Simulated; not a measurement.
# LaPd2Ir2, PBE: a self-consistent calculation at fixed positions

Program: an electronic-structure code (development build), plane waves with its own PAW datasets. The cell is a known structure type with other elements put in, at an estimated volume. It was generated, and needn't be a real material.

## Input

Lengths are in Å, energies in eV and positions fractional. Keys for the starting density, mixing and convergence are left out.

```yaml
crystal:
  lattice:
    - [0.0, 4.291856, 0.0]
    - [4.291856, 0.0, 0.0]
    - [2.145928, 2.145928, -4.948752]
  atoms:
    - { symbol: La, position: [0.0, 0.0, 0.0] }
    - { symbol: Pd, position: [0.75, 0.25, 0.5] }
    - { symbol: Pd, position: [0.25, 0.75, 0.5] }
    - { symbol: Ir, position: [0.375, 0.375, 0.25] }
    - { symbol: Ir, position: [0.625, 0.625, 0.75] }
kpoints:
  mp_grid: { grid: [5, 5, 4], shift: [0.0, 0.0, 0.5] }
magnetization:
  spin_polarized: false
scf:
  occupations: { method: fermi_dirac }
  lower_state_search: "off"
hamiltonian:
  pseudopotentials: { kind: paw }
  xc: pbe
basis:
  ecutwfc: 420
```

## Result

- Free energy: -44066.7600 eV per cell, -8813.3520 eV per atom (its zero depends on the PAW datasets)
- Energy extrapolated to zero smearing: -44066.7005 eV per cell
- Valence electrons: 81
- k-points at the start of the run: 30
- Spin: not polarised

Electrons near each atom are the smooth valence density's integral over a sphere (radii in Å: La 1.40, Pd 1.40, Ir 1.40). The spheres may overlap, only waves up to 11 Å⁻¹ are summed, and the values aren't ionic charges.

| Atom | Electrons |
|---|---|
| La 1 | 8.21 |
| Pd 2 | 17.72 |
| Pd 3 | 17.72 |
| Ir 4 | 16.24 |
| Ir 5 | 16.24 |

Long-wave Fourier components of the smooth valence density, as its integral over the cell times exp(-iG·r), in electrons:

| h k l | d, Å | Re | Im |
|---|---|---|---|
| 0 0 1 | 4.949 | -23.0 | 0.00 |
| 0 1 0 | 3.938 | -11.6 | 0.00 |
| 0 1 1 | 3.938 | -11.6 | 0.00 |
| 1 0 0 | 3.938 | -11.6 | 0.00 |
| 1 0 1 | 3.938 | -11.6 | 0.00 |
| 1 1 1 | 3.035 | 0.66 | 0.00 |
| 1 -1 0 | 3.035 | 0.66 | 0.00 |
| 0 1 2 | 2.616 | 15.1 | 0.00 |
| 0 1 -1 | 2.616 | 15.1 | 0.00 |
| 1 0 2 | 2.616 | 15.1 | 0.00 |
| 1 0 -1 | 2.616 | 15.1 | 0.00 |
| 1 1 0 | 2.587 | 23.3 | 0.00 |
| 1 1 2 | 2.587 | 23.3 | 0.00 |
| 1 -1 1 | 2.587 | 23.3 | 0.00 |

This state isn't known to be the ground state.
